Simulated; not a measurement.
# Co4Pd4La4, r2SCAN: a self-consistent calculation at fixed positions

Program: an electronic-structure code (development build), plane waves with its own PAW datasets. The cell is a known structure type with other elements put in, then strained and with its atoms displaced. It was generated, and needn't be a real material.

## Input

Lengths are in Å, energies in eV and positions fractional. Keys for the starting density, mixing and convergence are left out.

```yaml
crystal:
  lattice:
    - [7.232065, -0.110596, 0.110609]
    - [-0.064591, 4.428407, -0.095284]
    - [0.127103, -0.187479, 8.680698]
  atoms:
    - { symbol: Co, position: [0.151884, 0.254646, 0.053113] }
    - { symbol: Co, position: [0.375754, 0.774133, 0.552778] }
    - { symbol: Co, position: [0.636841, 0.289054, 0.446802] }
    - { symbol: Co, position: [0.860433, 0.742045, 0.937345] }
    - { symbol: Pd, position: [0.254304, 0.244941, 0.399035] }
    - { symbol: Pd, position: [0.219486, 0.761349, 0.865055] }
    - { symbol: Pd, position: [0.767803, 0.232121, 0.126223] }
    - { symbol: Pd, position: [0.734303, 0.753634, 0.609265] }
    - { symbol: La, position: [0.042781, 0.244424, 0.64593] }
    - { symbol: La, position: [0.479191, 0.764187, 0.176494] }
    - { symbol: La, position: [0.504563, 0.22147, 0.821622] }
    - { symbol: La, position: [0.989358, 0.735751, 0.33607] }
kpoints:
  mp_grid: { grid: [3, 4, 2], shift: [0.5, 0.5, 0.5] }
magnetization:
  spin_polarized: false
scf:
  occupations: { method: fermi_dirac }
  lower_state_search: "off"
hamiltonian:
  pseudopotentials: { kind: paw }
  xc: r2scan
basis:
  ecutwfc: 500
```

## Result

- Free energy: -73525.7135 eV per cell, -6127.1428 eV per atom (its zero depends on the PAW datasets)
- Energy extrapolated to zero smearing: -73525.3562 eV per cell
- Valence electrons: 184
- k-points at the start of the run: 12
- Spin: not polarised

Electrons near each atom are the smooth valence density's integral over a sphere (radii in Å: Co 1.39, Pd 1.40, La 1.40). The spheres may overlap, only waves up to 11 Å⁻¹ are summed, and the values aren't ionic charges.

| Atom | Electrons |
|---|---|
| Co 1 | 16.17 |
| Co 2 | 16.30 |
| Co 3 | 16.25 |
| Co 4 | 16.14 |
| Pd 5 | 17.41 |
| Pd 6 | 17.28 |
| Pd 7 | 17.21 |
| Pd 8 | 17.31 |
| La 9 | 8.26 |
| La 10 | 8.13 |
| La 11 | 8.17 |
| La 12 | 8.20 |

Long-wave Fourier components of the smooth valence density, as its integral over the cell times exp(-iG·r), in electrons:

| h k l | d, Å | Re | Im |
|---|---|---|---|
| 0 0 1 | 8.672 | -6.35 | 1.66 |
| 1 0 0 | 7.227 | 0.35 | -2.46 |
| 1 0 1 | 5.633 | 30.0 | 0.30 |
| 1 0 -1 | 5.474 | 23.6 | 0.15 |
| 0 1 0 | 4.424 | 2.40 | 0.34 |
| 0 0 2 | 4.336 | 37.3 | 0.21 |
| 0 1 -1 | 4.010 | 38.9 | -2.42 |
| 0 1 1 | 3.875 | -34.5 | 2.29 |
| 1 -1 0 | 3.823 | 2.02 | -4.10 |
| 1 0 2 | 3.767 | 22.9 | 3.35 |
| 1 1 0 | 3.725 | -4.84 | -3.82 |
| 1 0 -2 | 3.671 | -23.2 | -3.76 |
| 2 0 0 | 3.614 | -40.9 | -4.15 |
| 1 -1 1 | 3.567 | 1.32 | 1.71 |

This state isn't known to be the ground state.
